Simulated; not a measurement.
# SeLi2, PBE with spin-orbit coupling: a self-consistent calculation at fixed positions

Program: an electronic-structure code (development build), plane waves with its own PAW datasets. The cell is a known structure type with other elements put in, at an estimated volume. It was generated, and needn't be a real material.

## Input

Lengths are in Å, energies in eV and positions fractional. Keys for the starting density, mixing and convergence are left out.

```yaml
crystal:
  lattice:
    - [0.0, 3.074507, 3.074507]
    - [3.074507, 0.0, 3.074507]
    - [3.074507, 3.074507, 0.0]
  atoms:
    - { symbol: Se, position: [0.0, 0.0, 0.0] }
    - { symbol: Li, position: [0.25, 0.25, 0.25] }
    - { symbol: Li, position: [0.75, 0.75, 0.75] }
kpoints:
  mp_grid: { grid: [5, 5, 5], shift: [0.0, 0.0, 0.0] }
magnetization:
  noncollinear: true
  spin_orbit: true
scf:
  occupations: { method: fermi_dirac, width: 0.0132 }
hamiltonian:
  pseudopotentials: { kind: paw_fr }
  xc: pbe
basis:
  ecutwfc: 420
```

## Result

- Free energy: -5882.3989 eV per cell, -1960.7996 eV per atom (its zero depends on the PAW datasets)
- Energy extrapolated to zero smearing: -5882.3989 eV per cell
- Valence electrons: 22
- k-points at the start of the run: 10
- Spin: spinor wavefunctions, with every site's spin moment under 0.01 μB

Electrons near each atom are the smooth valence density's integral over a sphere (radii in Å: Se 1.40, Li 1.40). The spheres may overlap, only waves up to 11 Å⁻¹ are summed, and the values aren't ionic charges.

| Atom | Electrons |
|---|---|
| Se 1 | 15.09 |
| Li 2 | 2.67 |
| Li 3 | 2.67 |

Long-wave Fourier components of the smooth valence density, as its integral over the cell times exp(-iG·r), in electrons:

| h k l | d, Å | Re | Im |
|---|---|---|---|
| 0 0 1 | 3.550 | 12.1 | 0.00 |
| 0 1 0 | 3.550 | 12.1 | 0.00 |
| 1 0 0 | 3.550 | 12.1 | 0.00 |
| 1 1 1 | 3.550 | 12.1 | 0.00 |
| 0 1 1 | 3.075 | 7.40 | 0.00 |
| 1 0 1 | 3.075 | 7.40 | 0.00 |
| 1 1 0 | 3.075 | 7.40 | 0.00 |
| 0 1 -1 | 2.174 | 11.5 | 0.00 |
| 1 0 -1 | 2.174 | 11.5 | 0.00 |
| 1 1 2 | 2.174 | 11.5 | 0.00 |
| 1 2 1 | 2.174 | 11.5 | 0.00 |
| 1 -1 0 | 2.174 | 11.5 | 0.00 |
| 2 1 1 | 2.174 | 11.5 | 0.00 |
| 0 1 2 | 1.854 | 7.11 | 0.00 |

This state isn't known to be the ground state.
